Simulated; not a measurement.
# AsRbF6, a composed functional: a self-consistent calculation at fixed positions

Program: an electronic-structure code (development build), plane waves with its own PAW datasets. The cell is a known structure type with other elements put in, at an estimated volume, with no exact symmetry. It was generated, and needn't be a real material.

## Input

Lengths are in Å, energies in eV and positions fractional. Keys for the starting density, mixing and convergence are left out.

```yaml
crystal:
  lattice:
    - [3.73026857, 2.15984557, 2.56416819]
    - [-3.69270818, 2.12118922, 2.54181776]
    - [-0.01469688, -4.28677774, 2.5578464]
  atoms:
    - { symbol: As, position: [0.987652, 0.993756, 0.016728] }
    - { symbol: Rb, position: [0.496707, 0.503355, 0.466543] }
    - { symbol: F, position: [0.724477, 0.772658, 0.108227] }
    - { symbol: F, position: [0.131472, 0.731517, 0.795233] }
    - { symbol: F, position: [0.823212, 0.116958, 0.72757] }
    - { symbol: F, position: [0.309537, 0.235133, 0.901666] }
    - { symbol: F, position: [0.909459, 0.275647, 0.20324] }
    - { symbol: F, position: [0.214537, 0.900745, 0.297316] }
kpoints:
  mp_grid: { grid: [4, 4, 4], shift: [0.5, 0.0, 0.5] }
magnetization:
  spin_polarized: false
scf:
  occupations: { method: fermi_dirac }
  lower_state_search: "off"
hamiltonian:
  pseudopotentials: { kind: paw }
  xc: { exchange: rpw86, correlation: pbe }
basis:
  ecutwfc: 420
```

## Result

- Free energy: -13085.3278 eV per cell, -1635.6660 eV per atom (its zero depends on the PAW datasets)
- Energy extrapolated to zero smearing: -13085.3278 eV per cell
- Valence electrons: 66
- k-points at the start of the run: 32
- Spin: not polarised

Electrons near each atom are the smooth valence density's integral over a sphere (radii in Å: As 1.40, Rb 1.40, F 0.96). The spheres may overlap, only waves up to 11 Å⁻¹ are summed, and the values aren't ionic charges.

| Atom | Electrons |
|---|---|
| As 1 | 16.05 |
| Rb 2 | 7.46 |
| F 3 | 6.73 |
| F 4 | 6.66 |
| F 5 | 6.71 |
| F 6 | 6.63 |
| F 7 | 6.77 |
| F 8 | 6.69 |

Long-wave Fourier components of the smooth valence density, as its integral over the cell times exp(-iG·r), in electrons:

| h k l | d, Å | Re | Im |
|---|---|---|---|
| 1 0 0 | 4.949 | 16.3 | -0.77 |
| 0 0 1 | 4.928 | 16.9 | -2.59 |
| 0 1 0 | 4.898 | 15.4 | -0.02 |
| 1 0 -1 | 3.728 | 11.7 | 1.82 |
| 1 -1 0 | 3.711 | 14.3 | 0.83 |
| 0 1 -1 | 3.694 | 11.2 | -0.26 |
| 1 0 1 | 3.296 | 17.3 | 1.19 |
| 1 1 0 | 3.289 | 19.1 | 0.10 |
| 0 1 1 | 3.289 | 16.4 | -0.76 |
| 1 -1 -1 | 2.971 | 12.5 | 2.97 |
| 1 1 -1 | 2.962 | 11.6 | 1.84 |
| 1 -1 1 | 2.959 | 11.5 | -2.02 |
| 1 1 1 | 2.555 | -16.1 | 3.46 |
| 2 0 0 | 2.474 | -2.18 | 4.54 |

This state isn't known to be the ground state.
